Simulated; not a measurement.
# As2I2ScCa3, revPBE: a self-consistent calculation at fixed positions

Program: an electronic-structure code (development build), plane waves with its own PAW datasets. The cell is a crystal's, with a point defect. It was generated, and needn't be a real material.

## Input

Lengths are in Å, energies in eV and positions fractional. Keys for the starting density, mixing and convergence are left out.

```yaml
crystal:
  lattice:
    - [6.500412, 3.800822, 0.019094]
    - [-2.109887, 3.702238, -0.045812]
    - [-2.083507, 1.159918, 7.11622]
  atoms:
    - { symbol: As, position: [0.238852, 0.266256, 0.495864] }
    - { symbol: As, position: [0.749301, 0.730283, 0.499982] }
    - { symbol: I, position: [0.005828, 0.952788, 0.041152] }
    - { symbol: I, position: [0.481962, 0.515525, 0.989887] }
    - { symbol: Sc, position: [0.101075, 0.628136, 0.69743] }
    - { symbol: Ca, position: [0.605054, 0.17417, 0.698872] }
    - { symbol: Ca, position: [0.384142, 0.887026, 0.293494] }
    - { symbol: Ca, position: [0.86595, 0.30644, 0.279606] }
kpoints:
  mp_grid: { grid: [3, 5, 3], shift: [0.0, 0.5, 0.5] }
magnetization:
  spin_polarized: false
scf:
  occupations: { method: cold, width: 0.1168 }
  lower_state_search: "off"
hamiltonian:
  pseudopotentials: { kind: paw }
  xc: revpbe
total_charge: 1
basis:
  ecutwfc: 420
```

## Result

- Free energy: -32376.9144 eV per cell, -4047.1143 eV per atom (its zero depends on the PAW datasets)
- Energy extrapolated to zero smearing: -32376.9144 eV per cell
- Valence electrons: 104
- k-points at the start of the run: 23
- Spin: not polarised

Electrons near each atom are the smooth valence density's integral over a sphere (radii in Å: As 1.40, I 1.40, Sc 1.40, Ca 1.40). The spheres may overlap, only waves up to 11 Å⁻¹ are summed, and the values aren't ionic charges.

| Atom | Electrons |
|---|---|
| As 1 | 14.12 |
| As 2 | 14.17 |
| I 3 | 15.15 |
| I 4 | 15.14 |
| Sc 5 | 9.22 |
| Ca 6 | 8.42 |
| Ca 7 | 8.42 |
| Ca 8 | 8.45 |

Long-wave Fourier components of the smooth valence density, as its integral over the cell times exp(-iG·r), in electrons:

| h k l | d, Å | Re | Im |
|---|---|---|---|
| 1 0 0 | 7.423 | 1.20 | -1.91 |
| 0 0 1 | 7.141 | -7.89 | -2.88 |
| 1 0 -1 | 5.641 | -1.66 | 1.66 |
| 1 0 1 | 4.762 | -0.30 | -4.82 |
| 0 1 0 | 4.107 | -2.51 | 2.30 |
| 0 1 1 | 4.059 | 0.74 | -3.65 |
| 2 0 0 | 3.711 | 4.31 | -0.11 |
| 1 1 0 | 3.681 | 2.85 | 3.47 |
| 1 -1 -1 | 3.624 | 1.78 | 1.47 |
| 0 0 2 | 3.571 | 22.1 | -6.35 |
| 2 0 -1 | 3.546 | 19.5 | 3.22 |
| 1 -1 0 | 3.512 | 19.4 | -2.46 |
| 1 1 1 | 3.501 | 20.8 | -1.13 |
| 1 0 -2 | 3.452 | -1.64 | 6.23 |

This state isn't known to be the ground state.
